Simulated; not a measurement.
# Fe2O7Ge2, r2SCAN: a self-consistent calculation at fixed positions

Program: an electronic-structure code (development build), plane waves with its own PAW datasets. The cell is a known structure type with other elements put in, at an estimated volume, with no exact symmetry. It was generated, and needn't be a real material.

## Input

Lengths are in Å, energies in eV and positions fractional. Keys for the starting density, mixing and convergence are left out.

```yaml
crystal:
  lattice:
    - [5.51933535, 0.0, 0.0]
    - [-1.25491121, 5.10525037, 0.0]
    - [-0.65047538, -0.86164417, 4.35817432]
  atoms:
    - { symbol: Fe, position: [0.7001, 0.396, 0.4542] }
    - { symbol: O, position: [0.084, 0.45, 0.696] }
    - { symbol: O, position: [0.925, 0.703, 0.251] }
    - { symbol: O, position: [0.368, 0.449, 0.185] }
    - { symbol: O, position: [0.629, 0.694, 0.757] }
    - { symbol: O, position: [0.624, 0.004, 0.247] }
    - { symbol: O, position: [0.036, 0.028, 0.956] }
    - { symbol: Ge, position: [0.7847, 0.8632, 0.061] }
    - { symbol: Fe, position: [0.2998, 0.7553, 0.4886] }
    - { symbol: O, position: [0.344, 0.127, 0.703] }
    - { symbol: Ge, position: [0.206, 0.2874, 0.8798] }
kpoints:
  mp_grid: { grid: [4, 4, 4], shift: [0.0, 0.5, 0.5] }
magnetization:
  spin_polarized: false
scf:
  occupations: { method: methfessel_paxton, width: 0.1284 }
  lower_state_search: "off"
hamiltonian:
  pseudopotentials: { kind: paw }
  xc: r2scan
basis:
  ecutwfc: 500
```

## Result

- Free energy: -21541.5843 eV per cell, -1958.3258 eV per atom (its zero depends on the PAW datasets)
- Energy extrapolated to zero smearing: -21541.5801 eV per cell
- Valence electrons: 102
- k-points at the start of the run: 32
- Spin: not polarised

Electrons near each atom are the smooth valence density's integral over a sphere (radii in Å: Fe 1.40, O 0.95, Ge 1.40). The spheres may overlap, only waves up to 11 Å⁻¹ are summed, and the values aren't ionic charges.

| Atom | Electrons |
|---|---|
| Fe 1 | 15.25 |
| O 2 | 6.02 |
| O 3 | 5.93 |
| O 4 | 5.98 |
| O 5 | 5.99 |
| O 6 | 5.93 |
| O 7 | 6.18 |
| Ge 8 | 18.24 |
| Fe 9 | 15.31 |
| O 10 | 6.02 |
| Ge 11 | 19.11 |

Long-wave Fourier components of the smooth valence density, as its integral over the cell times exp(-iG·r), in electrons:

| h k l | d, Å | Re | Im |
|---|---|---|---|
| 1 0 0 | 5.263 | -2.19 | -2.19 |
| 0 1 0 | 5.008 | -4.65 | 4.81 |
| 0 0 1 | 4.358 | -3.01 | 0.18 |
| 1 -1 0 | 4.236 | 11.9 | 3.48 |
| 1 0 -1 | 3.719 | -4.56 | -1.75 |
| 0 1 -1 | 3.658 | 4.78 | -2.76 |
| 1 1 0 | 3.224 | -6.79 | 2.07 |
| 1 0 1 | 3.083 | 30.2 | 5.76 |
| 1 -1 1 | 3.056 | 30.9 | 22.5 |
| 1 -1 -1 | 3.019 | 39.3 | 8.90 |
| 0 1 1 | 3.011 | 26.7 | -6.38 |
| 1 1 -1 | 2.954 | -39.5 | 28.6 |
| 2 -1 0 | 2.637 | 17.4 | 5.29 |
| 2 0 0 | 2.632 | -26.3 | -3.34 |

This state isn't known to be the ground state.
